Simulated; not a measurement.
# NC2LiB, r2SCAN: a self-consistent calculation at fixed positions

Program: an electronic-structure code (development build), plane waves with its own PAW datasets. The system is an isolated atom, molecule or cluster in a periodic box.

## Input

Lengths are in Å, energies in eV and positions fractional. Keys for the starting density, mixing and convergence are left out.

```yaml
crystal:
  lattice:
    - [11.1002, 0.0, 0.0]
    - [0.0, 11.465095, 0.0]
    - [0.0, 0.0, 10.156006]
  atoms:
    - { symbol: "N", position: [0.457032948, 0.523923049, 0.57247286], spin: 0.2 }
    - { symbol: C, position: [0.505862538, 0.44361021, 0.539686246], spin: 0.2 }
    - { symbol: Li, position: [0.363512443, 0.668362336, 0.62395929], spin: 0.2 }
    - { symbol: B, position: [0.576452064, 0.331637664, 0.504583441], spin: 0.2 }
    - { symbol: C, position: [0.636487557, 0.357059702, 0.37604071], spin: 0.2 }
kpoints:
  mp_grid: { grid: [1, 1, 1], shift: [0.0, 0.0, 0.0] }
magnetization:
  spin_polarized: true
scf:
  occupations: { method: fermi_dirac }
hamiltonian:
  pseudopotentials: { kind: paw }
  xc: r2scan
basis:
  ecutwfc: 500
```

## Result

- Free energy: -1242.3148 eV per cell, -248.4630 eV per atom (its zero depends on the PAW datasets)
- Energy extrapolated to zero smearing: -1242.3137 eV per cell
- Valence electrons: 19
- k-points at the start of the run: 1
- Spin: collinear
- Total spin moment of the cell: about 1.0 μB

Electrons near each atom are the smooth valence density's integral over a sphere (radii in Å: N 1.02, C 1.06, Li 1.40, B 1.15). The spheres may overlap, only waves up to 11 Å⁻¹ are summed, and the values aren't ionic charges. The spin moments are the program's own, from other spheres that don't overlap.

| Atom | Electrons | Spin moment, μB |
|---|---|---|
| N 1 | 5.47 | 0.04 |
| C 2 | 4.90 | -0.01 |
| Li 3 | 2.38 | 0.00 |
| B 4 | 3.26 | 0.15 |
| C 5 | 3.42 | 0.12 |

Long-wave Fourier components of the smooth valence density, as its integral over the cell times exp(-iG·r), in electrons:

| h k l | d, Å | Re | Im |
|---|---|---|---|
| 0 1 0 | 11.465 | -13.8 | -4.39 |
| 1 0 0 | 11.100 | -15.5 | 1.56 |
| 0 0 1 | 10.156 | -15.5 | 1.90 |
| 1 1 0 | 7.975 | 16.7 | 2.92 |
| 1 -1 0 | 7.975 | 6.62 | -3.80 |
| 0 1 1 | 7.602 | 8.07 | 1.57 |
| 0 1 -1 | 7.602 | 14.9 | 5.75 |
| 1 0 1 | 7.493 | 16.6 | -3.32 |
| 1 0 -1 | 7.493 | 9.22 | 1.18 |
| 1 1 1 | 6.272 | -13.7 | -0.85 |
| 1 1 -1 | 6.272 | -13.4 | -4.56 |
| 1 -1 1 | 6.272 | -10.6 | 5.81 |
| 1 -1 -1 | 6.272 | -1.60 | 0.33 |
| 0 2 0 | 5.732 | 4.02 | 4.41 |

This state isn't known to be the ground state.
